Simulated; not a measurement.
# I4S4Te2Sb, a composed functional: a self-consistent calculation at fixed positions

Program: an electronic-structure code (development build), plane waves with its own PAW datasets. The cell is a crystal's, with a point defect. It was generated, and needn't be a real material.

## Input

Lengths are in Å, energies in eV and positions fractional. Keys for the starting density, mixing and convergence are left out.

```yaml
crystal:
  lattice:
    - [6.861346, 4.059233, -0.069693]
    - [-2.183663, 3.880048, 0.007689]
    - [-2.325225, 1.232234, 10.286548]
  atoms:
    - { symbol: I, position: [0.183857, 0.414929, 0.197144] }
    - { symbol: I, position: [0.705999, 0.913195, 0.19794] }
    - { symbol: I, position: [0.289103, 0.113032, 0.813835] }
    - { symbol: I, position: [0.78852, 0.586538, 0.81908] }
    - { symbol: S, position: [0.104404, 0.638327, 0.643942] }
    - { symbol: S, position: [0.59513, 0.221231, 0.650664] }
    - { symbol: S, position: [0.409196, 0.748028, 0.37748] }
    - { symbol: S, position: [0.892836, 0.288639, 0.351699] }
    - { symbol: Te, position: [0.018222, 0.024947, 0.993497] }
    - { symbol: Te, position: [0.496714, 0.416154, 0.999822] }
    - { symbol: Sb, position: [0.807049, 0.652169, 0.534227] }
kpoints:
  mp_grid: { grid: [3, 4, 2], shift: [0.5, 0.0, 0.0] }
magnetization:
  spin_polarized: false
scf:
  occupations: { method: fermi_dirac }
  lower_state_search: "off"
hamiltonian:
  pseudopotentials: { kind: paw }
  xc: { exchange: rpw86, correlation: pbe }
basis:
  ecutwfc: 420
```

## Result

- Free energy: -54519.4052 eV per cell, -4956.3096 eV per atom (its zero depends on the PAW datasets)
- Energy extrapolated to zero smearing: -54519.2194 eV per cell
- Valence electrons: 139
- k-points at the start of the run: 14
- Spin: not polarised

Electrons near each atom are the smooth valence density's integral over a sphere (radii in Å: I 1.40, S 1.32, Te 1.40, Sb 1.40). The spheres may overlap, only waves up to 11 Å⁻¹ are summed, and the values aren't ionic charges.

| Atom | Electrons |
|---|---|
| I 1 | 14.86 |
| I 2 | 14.90 |
| I 3 | 14.92 |
| I 4 | 14.95 |
| S 5 | 5.13 |
| S 6 | 5.00 |
| S 7 | 4.87 |
| S 8 | 5.03 |
| Te 9 | 13.88 |
| Te 10 | 13.89 |
| Sb 11 | 12.84 |

Long-wave Fourier components of the smooth valence density, as its integral over the cell times exp(-iG·r), in electrons:

| h k l | d, Å | Re | Im |
|---|---|---|---|
| 0 0 1 | 10.270 | 25.6 | 3.12 |
| 1 0 0 | 7.886 | 6.07 | 11.6 |
| 1 0 -1 | 6.747 | -2.19 | -12.0 |
| 1 0 1 | 5.856 | -3.94 | -13.1 |
| 0 0 2 | 5.135 | -7.25 | -0.24 |
| 1 0 -2 | 4.622 | -2.16 | 9.11 |
| 0 1 1 | 4.354 | 9.00 | -19.9 |
| 0 1 0 | 4.347 | -9.18 | -1.14 |
| 1 0 2 | 4.042 | 5.12 | 4.71 |
| 2 0 0 | 3.943 | -21.0 | 0.75 |
| 1 1 0 | 3.894 | -21.9 | 0.58 |
| 2 0 -1 | 3.874 | 27.7 | -6.26 |
| 1 -1 -1 | 3.827 | -23.8 | -3.70 |
| 1 1 1 | 3.796 | 32.1 | 1.57 |

This state isn't known to be the ground state.
